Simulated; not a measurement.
# Ca2Mo2O8, RPBE: a self-consistent calculation at fixed positions

Program: an electronic-structure code (development build), plane waves with its own PAW datasets. The cell is a slab in vacuum. It was generated, and needn't be a real material.

## Input

Lengths are in Å, energies in eV and positions fractional. Keys for the starting density, mixing and convergence are left out.

```yaml
crystal:
  lattice:
    - [5.192784, 0.0, 0.0]
    - [2.671572, -6.176441, 0.0]
    - [0.0, 0.0, 12.828894]
  atoms:
    - { symbol: Ca, position: [0.765022, 0.000724, 0.231425] }
    - { symbol: Ca, position: [0.0526, 0.407644, 0.134163] }
    - { symbol: Mo, position: [0.353261, 0.803032, 0.045842] }
    - { symbol: Mo, position: [0.458643, 0.611348, 0.325521] }
    - { symbol: O, position: [0.145789, 0.732435, 0.128713] }
    - { symbol: O, position: [0.826555, 0.16329, 0.076817] }
    - { symbol: O, position: [0.685537, 0.607954, 0.022562] }
    - { symbol: O, position: [0.429441, 0.36915, 0.266029] }
    - { symbol: O, position: [0.657203, 0.676427, 0.236454] }
    - { symbol: O, position: [0.981554, 0.243218, 0.296525] }
    - { symbol: O, position: [0.119562, 0.797905, 0.345587] }
    - { symbol: O, position: [0.384265, 0.041509, 0.102494] }
kpoints:
  mp_grid: { grid: [4, 3, 1], shift: [0.0, 0.5, 0.0] }
magnetization:
  spin_polarized: false
scf:
  occupations: { method: fermi_dirac, width: 0.0244 }
  lower_state_search: "off"
hamiltonian:
  pseudopotentials: { kind: paw }
  xc: rpbe
basis:
  ecutwfc: 420
```

## Result

- Free energy: -18120.8836 eV per cell, -1510.0736 eV per atom (its zero depends on the PAW datasets)
- Energy extrapolated to zero smearing: -18120.8693 eV per cell
- Valence electrons: 96
- k-points at the start of the run: 7
- Spin: not polarised

Electrons near each atom are the smooth valence density's integral over a sphere (radii in Å: Ca 1.40, Mo 1.40, O 0.95). The spheres may overlap, only waves up to 11 Å⁻¹ are summed, and the values aren't ionic charges.

| Atom | Electrons |
|---|---|
| Ca 1 | 8.50 |
| Ca 2 | 8.46 |
| Mo 3 | 13.95 |
| Mo 4 | 13.88 |
| O 5 | 5.81 |
| O 6 | 5.40 |
| O 7 | 5.74 |
| O 8 | 5.62 |
| O 9 | 5.80 |
| O 10 | 5.39 |
| O 11 | 5.74 |
| O 12 | 5.65 |

Long-wave Fourier components of the smooth valence density, as its integral over the cell times exp(-iG·r), in electrons:

| h k l | d, Å | Re | Im |
|---|---|---|---|
| 0 0 1 | 12.829 | 29.0 | -66.2 |
| 0 0 2 | 6.414 | -14.2 | -16.0 |
| 0 1 0 | 6.176 | -4.67 | 16.9 |
| 0 1 1 | 5.565 | 12.6 | 9.97 |
| 0 1 -1 | 5.565 | -2.00 | 0.49 |
| 1 1 0 | 4.808 | 16.5 | -13.5 |
| 1 0 0 | 4.766 | -7.09 | -4.67 |
| 1 1 1 | 4.502 | -6.64 | -22.6 |
| 1 1 -1 | 4.502 | -2.16 | -0.40 |
| 1 0 1 | 4.468 | -3.05 | 1.90 |
| 1 0 -1 | 4.468 | 0.53 | -4.13 |
| 0 1 2 | 4.449 | 2.35 | -1.70 |
| 0 1 -2 | 4.449 | 8.22 | 14.4 |
| 0 0 3 | 4.276 | 17.0 | -6.98 |

This state isn't known to be the ground state.
